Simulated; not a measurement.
# Bi8Ce4Au4, PBE: a self-consistent calculation at fixed positions

Program: an electronic-structure code (development build), plane waves with its own PAW datasets. The cell is strained, with displaced atoms. It was generated, and needn't be a real material.

## Input

Lengths are in Å, energies in eV and positions fractional. Keys for the starting density, mixing and convergence are left out.

```yaml
crystal:
  lattice:
    - [9.120754, -0.000947, 0.000652]
    - [-0.000474, 4.561369, -0.000841]
    - [0.0007, -0.001806, 9.788265]
  atoms:
    - { symbol: Bi, position: [0.117954, 0.233407, 0.810418] }
    - { symbol: Bi, position: [0.637814, 0.246456, 0.82525] }
    - { symbol: Bi, position: [0.371121, 0.737758, 0.165937] }
    - { symbol: Bi, position: [0.863876, 0.772738, 0.172462] }
    - { symbol: Ce, position: [0.35878, 0.741508, 0.768975] }
    - { symbol: Ce, position: [0.867978, 0.749108, 0.760363] }
    - { symbol: Ce, position: [0.130975, 0.224652, 0.243274] }
    - { symbol: Ce, position: [0.622992, 0.258503, 0.243285] }
    - { symbol: Bi, position: [0.370051, 0.273822, 0.502447] }
    - { symbol: Bi, position: [0.865354, 0.237208, 0.49637] }
    - { symbol: Bi, position: [0.120239, 0.781131, 0.493231] }
    - { symbol: Bi, position: [0.615246, 0.729882, 0.494721] }
    - { symbol: Au, position: [0.356029, 0.238021, 0.010381] }
    - { symbol: Au, position: [0.871317, 0.26509, 0.000495] }
    - { symbol: Au, position: [0.123736, 0.758747, 0.99244] }
    - { symbol: Au, position: [0.627299, 0.732675, 0.01495] }
kpoints:
  mp_grid: { grid: [2, 4, 2], shift: [0.5, 0.5, 0.0] }
magnetization:
  spin_polarized: false
scf:
  occupations: { method: fermi_dirac }
  lower_state_search: "off"
hamiltonian:
  pseudopotentials: { kind: paw }
  xc: pbe
basis:
  ecutwfc: 420
```

## Result

- Free energy: -178079.6442 eV per cell, -11129.9778 eV per atom (its zero depends on the PAW datasets)
- Energy extrapolated to zero smearing: -178079.2380 eV per cell
- Valence electrons: 244
- k-points at the start of the run: 8
- Spin: not polarised

Electrons near each atom are the smooth valence density's integral over a sphere (radii in Å: Bi 1.40, Ce 1.40, Au 1.40). The spheres may overlap, only waves up to 11 Å⁻¹ are summed, and the values aren't ionic charges.

| Atom | Electrons |
|---|---|
| Bi 1 | 13.00 |
| Bi 2 | 12.98 |
| Bi 3 | 13.06 |
| Bi 4 | 13.03 |
| Ce 5 | 9.35 |
| Ce 6 | 9.38 |
| Ce 7 | 9.37 |
| Ce 8 | 9.38 |
| Bi 9 | 12.92 |
| Bi 10 | 12.91 |
| Bi 11 | 12.92 |
| Bi 12 | 12.92 |
| Au 13 | 17.98 |
| Au 14 | 17.98 |
| Au 15 | 17.96 |
| Au 16 | 18.00 |

Long-wave Fourier components of the smooth valence density, as its integral over the cell times exp(-iG·r), in electrons:

| h k l | d, Å | Re | Im |
|---|---|---|---|
| 0 0 1 | 9.788 | 44.3 | -2.30 |
| 1 0 0 | 9.121 | 1.86 | -0.04 |
| 1 0 1 | 6.673 | 2.04 | 4.23 |
| 1 0 -1 | 6.672 | 0.00 | -4.47 |
| 0 0 2 | 4.894 | 49.0 | -2.31 |
| 0 1 0 | 4.561 | 1.36 | -0.15 |
| 2 0 0 | 4.560 | -10.0 | -0.57 |
| 1 0 2 | 4.313 | -1.07 | 4.14 |
| 1 0 -2 | 4.312 | -1.08 | -5.39 |
| 0 1 -1 | 4.135 | -9.96 | 2.79 |
| 2 0 1 | 4.134 | 3.05 | 1.49 |
| 0 1 1 | 4.134 | 9.42 | 1.73 |
| 2 0 -1 | 4.133 | -14.8 | 2.19 |
| 1 -1 0 | 4.080 | 7.41 | -2.18 |

This state isn't known to be the ground state.
